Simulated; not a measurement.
# Zr8Au4, a composed functional: a self-consistent calculation at fixed positions

Program: an electronic-structure code (development build), plane waves with its own PAW datasets. The cell is strained, with displaced atoms. It was generated, and needn't be a real material.

## Input

Lengths are in Å, energies in eV and positions fractional. Keys for the starting density, mixing and convergence are left out.

```yaml
crystal:
  lattice:
    - [0.025866, 6.727692, -0.034841]
    - [6.684198, 0.025866, -0.059207]
    - [1.729539, 1.719003, -5.741548]
  atoms:
    - { symbol: Zr, position: [0.166235, 0.17204, 0.323548] }
    - { symbol: Zr, position: [0.163386, 0.660455, 0.320605] }
    - { symbol: Zr, position: [0.668562, 0.172565, 0.313392] }
    - { symbol: Zr, position: [0.666659, 0.657708, 0.331806] }
    - { symbol: Zr, position: [0.332721, 0.323923, 0.675959] }
    - { symbol: Zr, position: [0.334755, 0.828016, 0.674924] }
    - { symbol: Zr, position: [0.829752, 0.338352, 0.688762] }
    - { symbol: Zr, position: [0.830943, 0.820282, 0.685928] }
    - { symbol: Au, position: [0.991564, 0.004525, 0.003064] }
    - { symbol: Au, position: [0.004993, 0.498289, 0.001099] }
    - { symbol: Au, position: [0.506664, 0.001192, 0.998612] }
    - { symbol: Au, position: [0.514576, 0.500423, 0.996884] }
kpoints:
  mp_grid: { grid: [3, 3, 3], shift: [0.5, 0.0, 0.0] }
magnetization:
  spin_polarized: false
scf:
  occupations: { method: fermi_dirac }
  lower_state_search: "off"
hamiltonian:
  pseudopotentials: { kind: paw }
  xc: { exchange: r2scan, correlation: pbe }
basis:
  ecutwfc: 500
```

## Result

- Free energy: -86207.5385 eV per cell, -7183.9615 eV per atom (its zero depends on the PAW datasets)
- Energy extrapolated to zero smearing: -86207.4399 eV per cell
- Valence electrons: 172
- k-points at the start of the run: 14
- Spin: not polarised

Electrons near each atom are the smooth valence density's integral over a sphere (radii in Å: Zr 1.40, Au 1.40). The spheres may overlap, only waves up to 11 Å⁻¹ are summed, and the values aren't ionic charges.

| Atom | Electrons |
|---|---|
| Zr 1 | 9.91 |
| Zr 2 | 9.92 |
| Zr 3 | 9.93 |
| Zr 4 | 9.95 |
| Zr 5 | 9.94 |
| Zr 6 | 9.91 |
| Zr 7 | 9.96 |
| Zr 8 | 9.93 |
| Au 9 | 17.95 |
| Au 10 | 18.00 |
| Au 11 | 17.95 |
| Au 12 | 18.00 |

Long-wave Fourier components of the smooth valence density, as its integral over the cell times exp(-iG·r), in electrons:

| h k l | d, Å | Re | Im |
|---|---|---|---|
| 1 0 0 | 6.436 | -0.02 | 3.03 |
| 0 1 0 | 6.384 | -2.21 | -1.17 |
| 0 0 1 | 5.717 | 32.7 | 0.43 |
| 0 1 1 | 5.071 | -0.14 | -1.46 |
| 1 0 1 | 5.070 | 0.11 | 2.20 |
| 1 -1 0 | 4.723 | -0.12 | -0.34 |
| 1 1 1 | 4.426 | 1.90 | -0.17 |
| 1 1 0 | 4.363 | -0.97 | -0.71 |
| 1 0 -1 | 3.764 | 1.07 | 3.87 |
| 0 1 -1 | 3.743 | 2.00 | -1.04 |
| 1 -1 -1 | 3.651 | -1.80 | 1.04 |
| 1 -1 1 | 3.632 | -0.25 | 1.79 |
| 2 0 1 | 3.236 | 21.1 | -2.79 |
| 0 2 1 | 3.223 | 22.5 | -1.44 |

This state isn't known to be the ground state.
